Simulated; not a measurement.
# KMgC3, PBE: a self-consistent calculation at fixed positions

Program: an electronic-structure code (development build), plane waves with its own PAW datasets. The cell is a known structure type with other elements put in, at an estimated volume. It was generated, and needn't be a real material.

## Input

Lengths are in Å, energies in eV and positions fractional. Keys for the starting density, mixing and convergence are left out.

```yaml
crystal:
  lattice:
    - [3.831249, 0.0, 0.0]
    - [0.0, 3.831249, 0.0]
    - [0.0, 0.0, 3.831249]
  atoms:
    - { symbol: K, position: [0.5, 0.5, 0.5] }
    - { symbol: Mg, position: [0.0, 0.0, 0.0] }
    - { symbol: C, position: [0.5, 0.0, 0.0] }
    - { symbol: C, position: [0.0, 0.5, 0.0] }
    - { symbol: C, position: [0.0, 0.0, 0.5] }
kpoints:
  mp_grid: { grid: [5, 5, 5], shift: [0.5, 0.5, 0.5] }
magnetization:
  spin_polarized: false
scf:
  occupations: { method: fermi_dirac }
  lower_state_search: "off"
hamiltonian:
  pseudopotentials: { kind: paw }
  xc: pbe
basis:
  ecutwfc: 420
```

## Result

- Free energy: -4198.9187 eV per cell, -839.7837 eV per atom (its zero depends on the PAW datasets)
- Energy extrapolated to zero smearing: -4198.8643 eV per cell
- Valence electrons: 31
- k-points at the start of the run: 10
- Spin: not polarised

Electrons near each atom are the smooth valence density's integral over a sphere (radii in Å: K 1.40, Mg 1.40, C 1.06). The spheres may overlap, only waves up to 11 Å⁻¹ are summed, and the values aren't ionic charges.

| Atom | Electrons |
|---|---|
| K 1 | 8.16 |
| Mg 2 | 11.22 |
| C 3 | 3.39 |
| C 4 | 3.39 |
| C 5 | 3.39 |

Long-wave Fourier components of the smooth valence density, as its integral over the cell times exp(-iG·r), in electrons:

| h k l | d, Å | Re | Im |
|---|---|---|---|
| 0 0 1 | 3.831 | 4.62 | 0.00 |
| 0 1 0 | 3.831 | 4.62 | 0.00 |
| 1 0 0 | 3.831 | 4.62 | 0.00 |
| 0 1 1 | 2.709 | 9.45 | 0.00 |
| 0 1 -1 | 2.709 | 9.45 | 0.00 |
| 1 0 1 | 2.709 | 9.45 | 0.00 |
| 1 0 -1 | 2.709 | 9.45 | 0.00 |
| 1 1 0 | 2.709 | 9.45 | 0.00 |
| 1 -1 0 | 2.709 | 9.45 | 0.00 |
| 1 1 1 | 2.212 | -1.60 | 0.00 |
| 1 1 -1 | 2.212 | -1.60 | 0.00 |
| 1 -1 1 | 2.212 | -1.60 | 0.00 |
| 1 -1 -1 | 2.212 | -1.60 | 0.00 |
| 0 0 2 | 1.916 | 11.3 | 0.00 |

This state isn't known to be the ground state.
